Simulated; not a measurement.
# Li9N3, r2SCAN: a self-consistent calculation at fixed positions

Program: an electronic-structure code (development build), plane waves with its own PAW datasets. The cell is a slab in vacuum. It was generated, and needn't be a real material.

## Input

Lengths are in Å, energies in eV and positions fractional. Keys for the starting density, mixing and convergence are left out.

```yaml
crystal:
  lattice:
    - [3.80729, 0.0, 0.0]
    - [-0.009803, -3.621243, 0.0]
    - [0.0, 0.0, 25.36700221]
  atoms:
    - { symbol: Li, position: [0.50399, 0.413926, 0.41653058] }
    - { symbol: Li, position: [0.49798, 0.918853, 0.53949258] }
    - { symbol: Li, position: [0.502631, 0.432437, 0.66413982] }
    - { symbol: Li, position: [0.997004, 0.411221, 0.33508098] }
    - { symbol: Li, position: [0.009201, 0.928364, 0.45804298] }
    - { symbol: Li, position: [0.996485, 0.41606, 0.58209692] }
    - { symbol: Li, position: [0.999836, 0.917605, 0.37610344] }
    - { symbol: Li, position: [0.004941, 0.422463, 0.49947684] }
    - { symbol: Li, position: [0.989368, 0.924183, 0.62403348] }
    - { symbol: "N", position: [0.012611, 0.412841, 0.41879033] }
    - { symbol: "N", position: [0.993495, 0.915795, 0.53992345] }
    - { symbol: "N", position: [0.000228, 0.417406, 0.66491902] }
kpoints:
  mp_grid: { grid: [5, 5, 1], shift: [0.5, 0.5, 0.0] }
magnetization:
  spin_polarized: false
scf:
  occupations: { method: fermi_dirac }
  lower_state_search: "off"
hamiltonian:
  pseudopotentials: { kind: paw }
  xc: r2scan
efield:
  axis: 3
  dipole_correction: true
  amplitude: -0.223
basis:
  ecutwfc: 500
```

## Result

- Free energy: -3001.6586 eV per cell, -250.1382 eV per atom (its zero depends on the PAW datasets)
- Energy extrapolated to zero smearing: -3001.5827 eV per cell
- Valence electrons: 42
- k-points at the start of the run: 13
- Spin: not polarised

Electrons near each atom are the smooth valence density's integral over a sphere (radii in Å: Li 1.40, N 1.02). The spheres may overlap, only waves up to 11 Å⁻¹ are summed, and the values aren't ionic charges.

| Atom | Electrons |
|---|---|
| Li 1 | 3.47 |
| Li 2 | 3.46 |
| Li 3 | 3.35 |
| Li 4 | 2.68 |
| Li 5 | 3.43 |
| Li 6 | 3.33 |
| Li 7 | 3.06 |
| Li 8 | 3.42 |
| Li 9 | 3.20 |
| N 10 | 4.82 |
| N 11 | 4.80 |
| N 12 | 4.58 |

Long-wave Fourier components of the smooth valence density, as its integral over the cell times exp(-iG·r), in electrons:

| h k l | d, Å | Re | Im |
|---|---|---|---|
| 0 0 1 | 25.367 | -32.8 | 3.08 |
| 0 0 2 | 12.684 | 12.7 | -2.42 |
| 0 0 3 | 8.456 | 3.55 | -1.54 |
| 0 0 4 | 6.342 | -7.25 | 4.37 |
| 0 0 5 | 5.073 | 2.13 | -2.27 |
| 0 0 6 | 4.228 | 2.25 | -3.86 |
| 1 0 0 | 3.807 | 19.0 | -0.07 |
| 1 0 1 | 3.765 | -15.4 | 0.30 |
| 1 0 -1 | 3.765 | -14.8 | -0.07 |
| 1 0 2 | 3.647 | 6.71 | -0.26 |
| 1 0 -2 | 3.647 | 5.63 | -0.12 |
| 0 0 7 | 3.624 | -0.49 | 9.29 |
| 0 1 0 | 3.621 | -5.14 | -3.19 |
| 0 1 1 | 3.585 | 2.05 | 0.86 |

This state isn't known to be the ground state.
